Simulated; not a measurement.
# DySi2Pd2, a composed functional: a self-consistent calculation at fixed positions

Program: an electronic-structure code (development build), plane waves with its own PAW datasets. The cell is a known structure type with other elements put in, then strained and with its atoms displaced. It was generated, and needn't be a real material.

## Input

Lengths are in Å, energies in eV and positions fractional. Keys for the starting density, mixing and convergence are left out.

```yaml
crystal:
  lattice:
    - [0.031777, 4.244949, -0.000564]
    - [4.329147, 0.031777, 0.001216]
    - [2.179073, 2.139008, -4.752056]
  atoms:
    - { symbol: Dy, position: [0.985937, 0.992066, 0.014097] }
    - { symbol: Si, position: [0.351506, 0.397359, 0.264787] }
    - { symbol: Si, position: [0.625728, 0.633701, 0.723552] }
    - { symbol: Pd, position: [0.743744, 0.257643, 0.505458] }
    - { symbol: Pd, position: [0.227845, 0.731601, 0.516274] }
kpoints:
  mp_grid: { grid: [5, 5, 4], shift: [0.5, 0.0, 0.0] }
magnetization:
  spin_polarized: false
scf:
  occupations: { method: fermi_dirac, width: 0.1097 }
  lower_state_search: standard
hamiltonian:
  pseudopotentials: { kind: paw }
  xc: { exchange: r2scan, correlation: pbe }
basis:
  ecutwfc: 500
```

## Result

- Free energy: -25864.6213 eV per cell, -5172.9243 eV per atom (its zero depends on the PAW datasets)
- Energy extrapolated to zero smearing: -25864.4267 eV per cell
- Valence electrons: 64
- k-points at the start of the run: 51
- Spin: not polarised

Electrons near each atom are the smooth valence density's integral over a sphere (radii in Å: Dy 1.40, Si 1.40, Pd 1.40). The spheres may overlap, only waves up to 11 Å⁻¹ are summed, and the values aren't ionic charges.

| Atom | Electrons |
|---|---|
| Dy 1 | 17.75 |
| Si 2 | 3.67 |
| Si 3 | 3.80 |
| Pd 4 | 17.67 |
| Pd 5 | 17.69 |

Long-wave Fourier components of the smooth valence density, as its integral over the cell times exp(-iG·r), in electrons:

| h k l | d, Å | Re | Im |
|---|---|---|---|
| 0 0 1 | 4.752 | -14.5 | 0.60 |
| 0 1 0 | 3.940 | 9.66 | 0.95 |
| 0 1 1 | 3.939 | 13.9 | -0.48 |
| 1 0 1 | 3.876 | 11.7 | -0.29 |
| 1 0 0 | 3.875 | 13.6 | 1.25 |
| 1 1 1 | 3.053 | -8.59 | -0.64 |
| 1 -1 0 | 3.009 | -8.69 | -0.44 |
| 1 1 0 | 2.569 | 30.9 | 4.00 |
| 1 1 2 | 2.569 | 31.1 | -0.71 |
| 0 1 -1 | 2.557 | 14.2 | 1.65 |
| 0 1 2 | 2.556 | 11.8 | -1.41 |
| 1 -1 1 | 2.543 | 31.0 | -0.82 |
| 1 -1 -1 | 2.541 | 30.6 | 3.81 |
| 1 0 2 | 2.539 | 11.5 | -0.83 |

This state isn't known to be the ground state.
